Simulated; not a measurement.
# In4Ba3O9, PBE: a self-consistent calculation at fixed positions

Program: an electronic-structure code (development build), plane waves with its own PAW datasets. The cell is a known structure type with other elements put in, then strained and with its atoms displaced. It was generated, and needn't be a real material.

## Input

Lengths are in Å, energies in eV and positions fractional. Keys for the starting density, mixing and convergence are left out.

```yaml
crystal:
  lattice:
    - [3.013631, 5.328155, 0.048397]
    - [-3.106821, 5.381958, 0.014143]
    - [0.077933, -3.520631, 8.282316]
  atoms:
    - { symbol: In, position: [0.443808, 0.432812, 0.283099] }
    - { symbol: Ba, position: [0.967179, 0.035373, 0.005424] }
    - { symbol: In, position: [0.916946, 0.821081, 0.617165] }
    - { symbol: Ba, position: [0.193919, 0.170885, 0.52697] }
    - { symbol: In, position: [0.719452, 0.762429, 0.208538] }
    - { symbol: In, position: [0.33785, 0.281379, 0.945482] }
    - { symbol: Ba, position: [0.535359, 0.592431, 0.732908] }
    - { symbol: O, position: [0.122439, 0.068969, 0.747298] }
    - { symbol: O, position: [0.623928, 0.161879, 0.794329] }
    - { symbol: O, position: [0.086388, 0.555968, 0.772939] }
    - { symbol: O, position: [0.107457, 0.56971, 0.41515] }
    - { symbol: O, position: [0.733954, 0.119316, 0.438766] }
    - { symbol: O, position: [0.569095, 0.713464, 0.397558] }
    - { symbol: O, position: [0.047312, 0.485701, 0.105383] }
    - { symbol: O, position: [0.577635, 0.030213, 0.111014] }
    - { symbol: O, position: [0.463019, 0.633427, 0.111011] }
kpoints:
  mp_grid: { grid: [4, 4, 2], shift: [0.0, 0.0, 0.5] }
magnetization:
  spin_polarized: false
scf:
  occupations: { method: fermi_dirac, width: 0.0649 }
  lower_state_search: "off"
hamiltonian:
  pseudopotentials: { kind: paw }
  xc: pbe
basis:
  ecutwfc: 420
```

## Result

- Free energy: -45351.0198 eV per cell, -2834.4387 eV per atom (its zero depends on the PAW datasets)
- Energy extrapolated to zero smearing: -45351.0198 eV per cell
- Valence electrons: 136
- k-points at the start of the run: 16
- Spin: not polarised

Electrons near each atom are the smooth valence density's integral over a sphere (radii in Å: In 1.40, Ba 1.40, O 0.95). The spheres may overlap, only waves up to 11 Å⁻¹ are summed, and the values aren't ionic charges.

| Atom | Electrons |
|---|---|
| In 1 | 11.43 |
| Ba 2 | 7.46 |
| In 3 | 11.43 |
| Ba 4 | 7.43 |
| In 5 | 12.07 |
| In 6 | 11.47 |
| Ba 7 | 7.34 |
| O 8 | 5.61 |
| O 9 | 5.63 |
| O 10 | 5.60 |
| O 11 | 5.57 |
| O 12 | 5.51 |
| O 13 | 5.58 |
| O 14 | 5.61 |
| O 15 | 5.77 |
| O 16 | 5.65 |

Long-wave Fourier components of the smooth valence density, as its integral over the cell times exp(-iG·r), in electrons:

| h k l | d, Å | Re | Im |
|---|---|---|---|
| 0 0 1 | 8.302 | 2.88 | -4.09 |
| 0 1 0 | 5.230 | -5.42 | 2.99 |
| 1 1 -1 | 5.222 | -4.36 | -5.09 |
| 1 0 0 | 5.175 | -7.21 | 0.72 |
| 1 1 0 | 4.940 | -10.1 | 23.6 |
| 0 1 -1 | 4.926 | -10.8 | -23.2 |
| 1 0 -1 | 4.829 | -18.5 | -23.7 |
| 0 0 2 | 4.151 | -6.91 | -5.57 |
| 1 0 1 | 4.056 | 0.86 | 12.5 |
| 0 1 1 | 4.052 | 8.73 | 1.83 |
| 1 1 -2 | 4.036 | -0.03 | -5.85 |
| 1 1 1 | 3.669 | -6.57 | 6.40 |
| 0 1 -2 | 3.654 | -4.72 | -5.29 |
| 1 0 -2 | 3.593 | 2.69 | 1.68 |

This state isn't known to be the ground state.
